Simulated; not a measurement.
# Ti4Zr6Ga6, PBE: a self-consistent calculation at fixed positions

Program: an electronic-structure code (development build), plane waves with its own PAW datasets. The cell is strained, with displaced atoms. It was generated, and needn't be a real material.

## Input

Lengths are in Å, energies in eV and positions fractional. Keys for the starting density, mixing and convergence are left out.

```yaml
crystal:
  lattice:
    - [7.820225, 0.021715, -0.008146]
    - [-3.891306, 6.760582, -0.007777]
    - [-0.005666, -0.009517, 5.423812]
  atoms:
    - { symbol: Ti, position: [0.317057, 0.642409, 0.984491] }
    - { symbol: Ti, position: [0.635244, 0.314156, 0.506025] }
    - { symbol: Ti, position: [0.693908, 0.336874, 0.984986] }
    - { symbol: Ti, position: [0.331026, 0.631115, 0.513988] }
    - { symbol: Zr, position: [0.266816, 0.009127, 0.299286] }
    - { symbol: Zr, position: [0.234203, 0.240093, 0.77469] }
    - { symbol: Zr, position: [0.977482, 0.25144, 0.268547] }
    - { symbol: Zr, position: [0.75206, 0.990965, 0.774655] }
    - { symbol: Zr, position: [0.767603, 0.773635, 0.228857] }
    - { symbol: Zr, position: [0.967301, 0.737488, 0.746522] }
    - { symbol: Ga, position: [0.6384, 0.033359, 0.234063] }
    - { symbol: Ga, position: [0.603613, 0.610861, 0.750099] }
    - { symbol: Ga, position: [0.970047, 0.583698, 0.242349] }
    - { symbol: Ga, position: [0.411334, 0.012113, 0.770912] }
    - { symbol: Ga, position: [0.401526, 0.406927, 0.22208] }
    - { symbol: Ga, position: [0.989364, 0.408783, 0.728319] }
kpoints:
  mp_grid: { grid: [3, 3, 4], shift: [0.0, 0.5, 0.5] }
magnetization:
  spin_polarized: false
scf:
  occupations: { method: fermi_dirac }
  lower_state_search: "off"
hamiltonian:
  pseudopotentials: { kind: paw }
  xc: pbe
basis:
  ecutwfc: 420
```

## Result

- Free energy: -57804.8820 eV per cell, -3612.8051 eV per atom (its zero depends on the PAW datasets)
- Energy extrapolated to zero smearing: -57804.6253 eV per cell
- Valence electrons: 198
- k-points at the start of the run: 18
- Spin: not polarised

Electrons near each atom are the smooth valence density's integral over a sphere (radii in Å: Ti 1.40, Zr 1.40, Ga 1.40). The spheres may overlap, only waves up to 11 Å⁻¹ are summed, and the values aren't ionic charges.

| Atom | Electrons |
|---|---|
| Ti 1 | 10.96 |
| Ti 2 | 11.04 |
| Ti 3 | 11.16 |
| Ti 4 | 11.00 |
| Zr 5 | 9.99 |
| Zr 6 | 10.03 |
| Zr 7 | 10.23 |
| Zr 8 | 10.14 |
| Zr 9 | 10.09 |
| Zr 10 | 10.14 |
| Ga 11 | 12.65 |
| Ga 12 | 12.60 |
| Ga 13 | 12.48 |
| Ga 14 | 12.40 |
| Ga 15 | 12.43 |
| Ga 16 | 12.57 |

Long-wave Fourier components of the smooth valence density, as its integral over the cell times exp(-iG·r), in electrons:

| h k l | d, Å | Re | Im |
|---|---|---|---|
| 1 0 0 | 6.788 | -12.4 | 8.81 |
| 0 1 0 | 6.771 | -18.0 | -5.78 |
| 1 -1 0 | 6.756 | -13.7 | 1.60 |
| 0 0 1 | 5.424 | 3.62 | 3.65 |
| 1 0 -1 | 4.245 | -3.99 | 6.28 |
| 0 1 -1 | 4.240 | 4.40 | 3.15 |
| 1 0 1 | 4.230 | 1.33 | 1.25 |
| 1 -1 -1 | 4.229 | 0.12 | 1.83 |
| 1 -1 1 | 4.229 | 0.73 | 3.18 |
| 0 1 1 | 4.226 | -4.29 | -0.04 |
| 1 1 0 | 3.919 | -10.1 | 7.16 |
| 2 -1 0 | 3.910 | -7.55 | -4.52 |
| 1 -2 0 | 3.900 | -4.06 | -11.7 |
| 2 0 0 | 3.394 | -3.64 | 9.98 |

This state isn't known to be the ground state.
